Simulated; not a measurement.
# BeSeCr3AlB4, r2SCAN: a self-consistent calculation at fixed positions

Program: an electronic-structure code (development build), plane waves with its own PAW datasets. The cell is a stack of two films. It was generated, and needn't be a real material.

## Input

Lengths are in Å, energies in eV and positions fractional. Keys for the starting density, mixing and convergence are left out.

```yaml
crystal:
  lattice:
    - [3.317831, -0.013204, -0.001065]
    - [-0.920944, 3.077628, -0.010528]
    - [-0.003493, -0.038173, 10.867054]
  atoms:
    - { symbol: Be, position: [0.06497, 0.398208, 0.115703], spin: 0.0 }
    - { symbol: Se, position: [0.400882, 0.05457, 0.188398], spin: 0.0 }
    - { symbol: Cr, position: [0.193573, 0.550632, 0.905355], spin: 3.0 }
    - { symbol: Cr, position: [0.208058, 0.578016, 0.493889], spin: 3.0 }
    - { symbol: Al, position: [0.704054, 0.087442, 0.36696], spin: 0.0 }
    - { symbol: B, position: [0.698805, 0.079913, 0.836036], spin: 0.0 }
    - { symbol: B, position: [0.705622, 0.074396, 0.555297], spin: 0.0 }
    - { symbol: B, position: [0.709116, 0.559369, 0.772384], spin: 0.0 }
    - { symbol: B, position: [0.701748, 0.580072, 0.630896], spin: 0.0 }
    - { symbol: Cr, position: [0.206188, 0.077986, 0.700075], spin: 3.0 }
kpoints:
  mp_grid: { grid: [6, 6, 2], shift: [0.0, 0.0, 0.0] }
magnetization:
  spin_polarized: true
scf:
  occupations: { method: cold, width: 0.0136 }
hamiltonian:
  pseudopotentials: { kind: paw }
  xc: r2scan
basis:
  ecutwfc: 500
```

## Result

- Free energy: -16883.1724 eV per cell, -1688.3172 eV per atom (its zero depends on the PAW datasets)
- Energy extrapolated to zero smearing: -16883.1724 eV per cell
- Valence electrons: 75
- k-points at the start of the run: 40
- Spin: collinear
- Total spin moment of the cell: about 1.6 μB

Electrons near each atom are the smooth valence density's integral over a sphere (radii in Å: Be 1.31, Se 1.40, Cr 1.40, Al 1.40, B 1.15). The spheres may overlap, only waves up to 11 Å⁻¹ are summed, and the values aren't ionic charges. The spin moments are the program's own, from other spheres that don't overlap.

| Atom | Electrons | Spin moment, μB |
|---|---|---|
| Be 1 | 2.39 | 0.00 |
| Se 2 | 15.56 | 0.03 |
| Cr 3 | 13.60 | 2.24 |
| Cr 4 | 13.98 | 0.81 |
| Al 5 | 2.74 | -0.01 |
| B 6 | 3.32 | -0.07 |
| B 7 | 3.38 | -0.02 |
| B 8 | 3.78 | 0.00 |
| B 9 | 3.69 | 0.02 |
| Cr 10 | 14.24 | -1.68 |

Long-wave Fourier components of the smooth valence density, as its integral over the cell times exp(-iG·r), in electrons:

| h k l | d, Å | Re | Im |
|---|---|---|---|
| 0 0 1 | 10.867 | -3.83 | 10.7 |
| 0 0 2 | 5.433 | -4.91 | -5.33 |
| 0 0 3 | 3.622 | -17.0 | 7.39 |
| 1 0 0 | 3.175 | -1.99 | -28.3 |
| 0 1 0 | 3.074 | 1.27 | -1.62 |
| 1 0 -1 | 3.050 | -6.43 | -10.7 |
| 1 0 1 | 3.045 | 0.40 | 11.5 |
| 0 1 -1 | 2.963 | 3.07 | 4.73 |
| 0 1 1 | 2.952 | 0.48 | -9.30 |
| 1 0 -2 | 2.744 | 8.66 | -8.36 |
| 1 0 2 | 2.738 | 7.03 | 6.01 |
| 0 0 4 | 2.717 | 3.89 | 23.1 |
| 0 1 -2 | 2.683 | -15.1 | 28.0 |
| 0 1 2 | 2.667 | -29.1 | -7.73 |

This state isn't known to be the ground state.
